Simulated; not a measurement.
# In5AgSe8, r2SCAN: a self-consistent calculation at fixed positions

Program: an electronic-structure code (development build), plane waves with its own PAW datasets. The cell is strained, with displaced atoms. It was generated, and needn't be a real material.

## Input

Lengths are in Å, energies in eV and positions fractional. Keys for the starting density, mixing and convergence are left out.

```yaml
crystal:
  lattice:
    - [5.825701, 0.025438, -0.060976]
    - [0.025438, 5.857943, 0.024799]
    - [-0.122326, 0.049751, 11.510887]
  atoms:
    - { symbol: In, position: [0.993166, 0.501496, 0.249955] }
    - { symbol: In, position: [0.500564, 0.009977, 0.754826] }
    - { symbol: In, position: [0.002025, 0.494907, 0.748384] }
    - { symbol: In, position: [0.500271, 0.00204, 0.255658] }
    - { symbol: Ag, position: [0.007085, 0.004517, 0.498512] }
    - { symbol: In, position: [0.50134, 0.497993, 0.002238] }
    - { symbol: Se, position: [0.216081, 0.234966, 0.116347] }
    - { symbol: Se, position: [0.228811, 0.775446, 0.88964] }
    - { symbol: Se, position: [0.769673, 0.778574, 0.1143] }
    - { symbol: Se, position: [0.775136, 0.222106, 0.889804] }
    - { symbol: Se, position: [0.72734, 0.723082, 0.61896] }
    - { symbol: Se, position: [0.726429, 0.275644, 0.382042] }
    - { symbol: Se, position: [0.285386, 0.287092, 0.613272] }
    - { symbol: Se, position: [0.264939, 0.727568, 0.388604] }
kpoints:
  mp_grid: { grid: [3, 3, 2], shift: [0.5, 0.0, 0.5] }
magnetization:
  spin_polarized: false
scf:
  occupations: { method: fermi_dirac }
  lower_state_search: "off"
hamiltonian:
  pseudopotentials: { kind: paw }
  xc: r2scan
basis:
  ecutwfc: 500
```

## Result

- Free energy: -79496.8245 eV per cell, -5678.3446 eV per atom (its zero depends on the PAW datasets)
- Energy extrapolated to zero smearing: -79496.8239 eV per cell
- Valence electrons: 212
- k-points at the start of the run: 9
- Spin: not polarised

Electrons near each atom are the smooth valence density's integral over a sphere (radii in Å: In 1.40, Ag 1.40, Se 1.40). The spheres may overlap, only waves up to 11 Å⁻¹ are summed, and the values aren't ionic charges.

| Atom | Electrons |
|---|---|
| In 1 | 11.52 |
| In 2 | 11.46 |
| In 3 | 11.46 |
| In 4 | 11.46 |
| Ag 5 | 18.09 |
| In 6 | 11.46 |
| Se 7 | 15.09 |
| Se 8 | 15.08 |
| Se 9 | 15.10 |
| Se 10 | 15.09 |
| Se 11 | 15.04 |
| Se 12 | 15.10 |
| Se 13 | 15.03 |
| Se 14 | 15.05 |

Long-wave Fourier components of the smooth valence density, as its integral over the cell times exp(-iG·r), in electrons:

| h k l | d, Å | Re | Im |
|---|---|---|---|
| 0 0 1 | 11.509 | -5.72 | -0.88 |
| 0 1 0 | 5.858 | 4.63 | -1.53 |
| 1 0 0 | 5.825 | 6.28 | -0.01 |
| 0 0 2 | 5.754 | -0.05 | 0.85 |
| 1 0 -1 | 5.242 | -14.4 | 3.32 |
| 0 1 1 | 5.239 | -13.2 | -0.37 |
| 0 1 -1 | 5.202 | -12.8 | 0.62 |
| 1 0 1 | 5.153 | -13.4 | 0.02 |
| 1 1 0 | 4.149 | -9.57 | 1.17 |
| 1 0 -2 | 4.138 | 5.67 | -2.54 |
| 0 1 2 | 4.123 | 6.26 | 4.79 |
| 1 -1 0 | 4.112 | -10.4 | 0.43 |
| 0 1 -2 | 4.087 | 5.88 | -3.12 |
| 1 0 2 | 4.051 | 6.51 | -2.43 |

This state isn't known to be the ground state.
